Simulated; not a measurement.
# Si2Rh2La, a composed functional: a self-consistent calculation at fixed positions

Program: an electronic-structure code (development build), plane waves with its own PAW datasets. The cell is a known structure type with other elements put in, at an estimated volume. It was generated, and needn't be a real material.

## Input

Lengths are in Å, energies in eV and positions fractional. Keys for the starting density, mixing and convergence are left out.

```yaml
crystal:
  lattice:
    - [0.0, 4.196846, 0.0]
    - [4.196846, 0.0, 0.0]
    - [2.098423, 2.098423, -5.027271]
  atoms:
    - { symbol: Si, position: [0.75, 0.25, 0.5] }
    - { symbol: Si, position: [0.25, 0.75, 0.5] }
    - { symbol: Rh, position: [0.375, 0.375, 0.25] }
    - { symbol: Rh, position: [0.625, 0.625, 0.75] }
    - { symbol: La, position: [0.0, 0.0, 0.0] }
kpoints:
  mp_grid: { grid: [3, 3, 3], shift: [0, 0, 0] }
magnetization:
  spin_polarized: false
scf:
  occupations: { method: fermi_dirac, width: 0.131 }
hamiltonian:
  pseudopotentials: { kind: paw }
  xc:
    exchange: pbe
    correlation: pbe
    exx: { coeff: 0.259, omega: 0.208 }
basis:
  ecutwfc: 420
```

## Result

The hybrid ran on the mesh above. Its free energy and density were then corrected to a 5×5×4 mesh, by adding the change that a PBE run showed between the two meshes.

- Free energy: -20341.7137 eV per cell, -4068.3427 eV per atom (its zero depends on the PAW datasets)
- Valence electrons: 53
- k-points at the start of the run: 6
- Spin: not polarised

Electrons near each atom are the smooth valence density's integral over a sphere (radii in Å: Si 1.40, Rh 1.40, La 1.40). The spheres may overlap, only waves up to 11 Å⁻¹ are summed, and the values aren't ionic charges.

| Atom | Electrons |
|---|---|
| Si 1 | 3.59 |
| Si 2 | 3.59 |
| Rh 3 | 16.63 |
| Rh 4 | 16.63 |
| La 5 | 8.20 |

Long-wave Fourier components of the smooth valence density, as its integral over the cell times exp(-iG·r), in electrons:

| h k l | d, Å | Re | Im |
|---|---|---|---|
| 0 0 1 | 5.027 | 2.28 | 0.00 |
| 0 1 0 | 3.873 | -12.4 | 0.00 |
| 0 1 1 | 3.873 | -12.4 | 0.00 |
| 1 0 0 | 3.873 | -12.4 | 0.00 |
| 1 0 1 | 3.873 | -12.4 | 0.00 |
| 1 1 1 | 2.968 | 23.1 | 0.00 |
| 1 -1 0 | 2.968 | 23.1 | 0.00 |
| 0 1 2 | 2.619 | 16.5 | 0.00 |
| 0 1 -1 | 2.619 | 16.5 | 0.00 |
| 1 0 2 | 2.619 | 16.5 | 0.00 |
| 1 0 -1 | 2.619 | 16.5 | 0.00 |
| 1 1 0 | 2.556 | 3.89 | 0.00 |
| 1 1 2 | 2.556 | 3.89 | 0.00 |
| 1 -1 1 | 2.556 | 3.89 | 0.00 |

This state isn't known to be the ground state.
